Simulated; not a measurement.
# Cu6Ge2, r2SCAN: a self-consistent calculation at fixed positions

Program: an electronic-structure code (development build), plane waves with its own PAW datasets. The cell is a known structure type with other elements put in, at an estimated volume. It was generated, and needn't be a real material.

## Input

Lengths are in Å, energies in eV and positions fractional. Keys for the starting density, mixing and convergence are left out.

```yaml
crystal:
  lattice:
    - [5.298209, 0.0, 0.0]
    - [0.0, 4.169083, 0.0]
    - [0.0, 0.0, 4.57441]
  atoms:
    - { symbol: Cu, position: [0.0, 0.5, 0.667] }
    - { symbol: Cu, position: [0.5, 0.0, 0.333] }
    - { symbol: Ge, position: [0.0, 0.0, 0.333] }
    - { symbol: Ge, position: [0.5, 0.5, 0.667] }
    - { symbol: Cu, position: [0.25, 0.0, 0.833] }
    - { symbol: Cu, position: [0.75, 0.0, 0.833] }
    - { symbol: Cu, position: [0.75, 0.5, 0.167] }
    - { symbol: Cu, position: [0.25, 0.5, 0.167] }
kpoints:
  mp_grid: { grid: [4, 4, 4], shift: [0.0, 0.5, 0.0] }
magnetization:
  spin_polarized: false
scf:
  occupations: { method: gaussian, width: 0.0234 }
  lower_state_search: "off"
hamiltonian:
  pseudopotentials: { kind: paw }
  xc: r2scan
basis:
  ecutwfc: 500
```

## Result

- Free energy: -48393.1192 eV per cell, -6049.1399 eV per atom (its zero depends on the PAW datasets)
- Energy extrapolated to zero smearing: -48393.1192 eV per cell
- Valence electrons: 142
- k-points at the start of the run: 18
- Spin: not polarised

Electrons near each atom are the smooth valence density's integral over a sphere (radii in Å: Cu 1.40, Ge 1.40). The spheres may overlap, only waves up to 11 Å⁻¹ are summed, and the values aren't ionic charges.

| Atom | Electrons |
|---|---|
| Cu 1 | 18.85 |
| Cu 2 | 18.85 |
| Ge 3 | 13.24 |
| Ge 4 | 13.24 |
| Cu 5 | 18.85 |
| Cu 6 | 18.85 |
| Cu 7 | 18.85 |
| Cu 8 | 18.85 |

Long-wave Fourier components of the smooth valence density, as its integral over the cell times exp(-iG·r), in electrons:

| h k l | d, Å | Re | Im |
|---|---|---|---|
| 0 0 1 | 4.574 | 5.13 | 0.00 |
| 1 0 1 | 3.462 | 0.00 | 8.75 |
| 1 0 -1 | 3.462 | 0.00 | -8.75 |
| 1 1 0 | 3.276 | -10.0 | 0.00 |
| 1 -1 0 | 3.276 | -10.0 | 0.00 |
| 0 1 1 | 3.081 | 0.00 | 8.58 |
| 0 1 -1 | 3.081 | 0.00 | -8.58 |
| 1 1 1 | 2.664 | 4.74 | 0.00 |
| 1 1 -1 | 2.664 | 4.74 | 0.00 |
| 1 -1 1 | 2.664 | 4.74 | 0.00 |
| 1 -1 -1 | 2.664 | 4.74 | 0.00 |
| 2 0 0 | 2.649 | -9.50 | 0.00 |
| 2 0 1 | 2.292 | -45.6 | 0.00 |
| 2 0 -1 | 2.292 | -45.6 | 0.00 |

This state isn't known to be the ground state.
